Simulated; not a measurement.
# S4Cs2Pd3, r2SCAN: a self-consistent calculation at fixed positions

Program: an electronic-structure code (development build), plane waves with its own PAW datasets. The cell is a slab in vacuum. It was generated, and needn't be a real material.

## Input

Lengths are in Å, energies in eV and positions fractional. Keys for the starting density, mixing and convergence are left out.

```yaml
crystal:
  lattice:
    - [6.392808, 0.0, 0.0]
    - [-2.792401, 5.514409, 0.0]
    - [0.0, 0.0, 16.558491]
  atoms:
    - { symbol: S, position: [0.614046, 0.470035, 0.310022] }
    - { symbol: S, position: [0.988772, 0.151392, 0.312141] }
    - { symbol: S, position: [0.971675, 0.106607, 0.124325] }
    - { symbol: S, position: [0.619596, 0.448563, 0.117796] }
    - { symbol: Cs, position: [0.250519, 0.756768, 0.065543] }
    - { symbol: Cs, position: [0.294365, 0.778359, 0.356801] }
    - { symbol: Pd, position: [0.773807, 0.291117, 0.22199] }
    - { symbol: Pd, position: [0.786011, 0.767104, 0.218819] }
    - { symbol: Pd, position: [0.30067, 0.27392, 0.221472] }
kpoints:
  mp_grid: { grid: [3, 3, 1], shift: [0.5, 0.0, 0.0] }
magnetization:
  spin_polarized: false
scf:
  occupations: { method: fermi_dirac, width: 0.0146 }
  lower_state_search: "off"
hamiltonian:
  pseudopotentials: { kind: paw }
  xc: r2scan
basis:
  ecutwfc: 500
```

## Result

- Free energy: -35959.2459 eV per cell, -3995.4718 eV per atom (its zero depends on the PAW datasets)
- Energy extrapolated to zero smearing: -35959.2459 eV per cell
- Valence electrons: 96
- k-points at the start of the run: 5
- Spin: not polarised

Electrons near each atom are the smooth valence density's integral over a sphere (radii in Å: S 1.32, Cs 1.40, Pd 1.40). The spheres may overlap, only waves up to 11 Å⁻¹ are summed, and the values aren't ionic charges.

| Atom | Electrons |
|---|---|
| S 1 | 5.52 |
| S 2 | 5.30 |
| S 3 | 5.25 |
| S 4 | 5.31 |
| Cs 5 | 6.67 |
| Cs 6 | 6.68 |
| Pd 7 | 17.35 |
| Pd 8 | 17.38 |
| Pd 9 | 17.40 |

Long-wave Fourier components of the smooth valence density, as its integral over the cell times exp(-iG·r), in electrons:

| h k l | d, Å | Re | Im |
|---|---|---|---|
| 0 0 1 | 16.558 | 16.4 | -81.5 |
| 0 0 2 | 8.279 | -51.3 | -19.8 |
| 1 0 0 | 5.703 | 1.68 | 11.4 |
| 0 0 3 | 5.519 | -14.3 | 27.8 |
| 0 1 0 | 5.514 | -6.00 | -12.2 |
| 1 0 1 | 5.392 | 15.9 | 1.18 |
| 1 0 -1 | 5.392 | -12.9 | 4.39 |
| 1 -1 0 | 5.353 | 14.0 | -6.03 |
| 0 1 1 | 5.232 | -16.2 | 3.82 |
| 0 1 -1 | 5.232 | 13.8 | -7.64 |
| 1 -1 1 | 5.093 | -2.52 | -18.6 |
| 1 -1 -1 | 5.093 | 8.64 | 13.9 |
| 1 0 2 | 4.697 | 6.90 | -20.5 |
| 1 0 -2 | 4.697 | -9.63 | -16.2 |

This state isn't known to be the ground state.
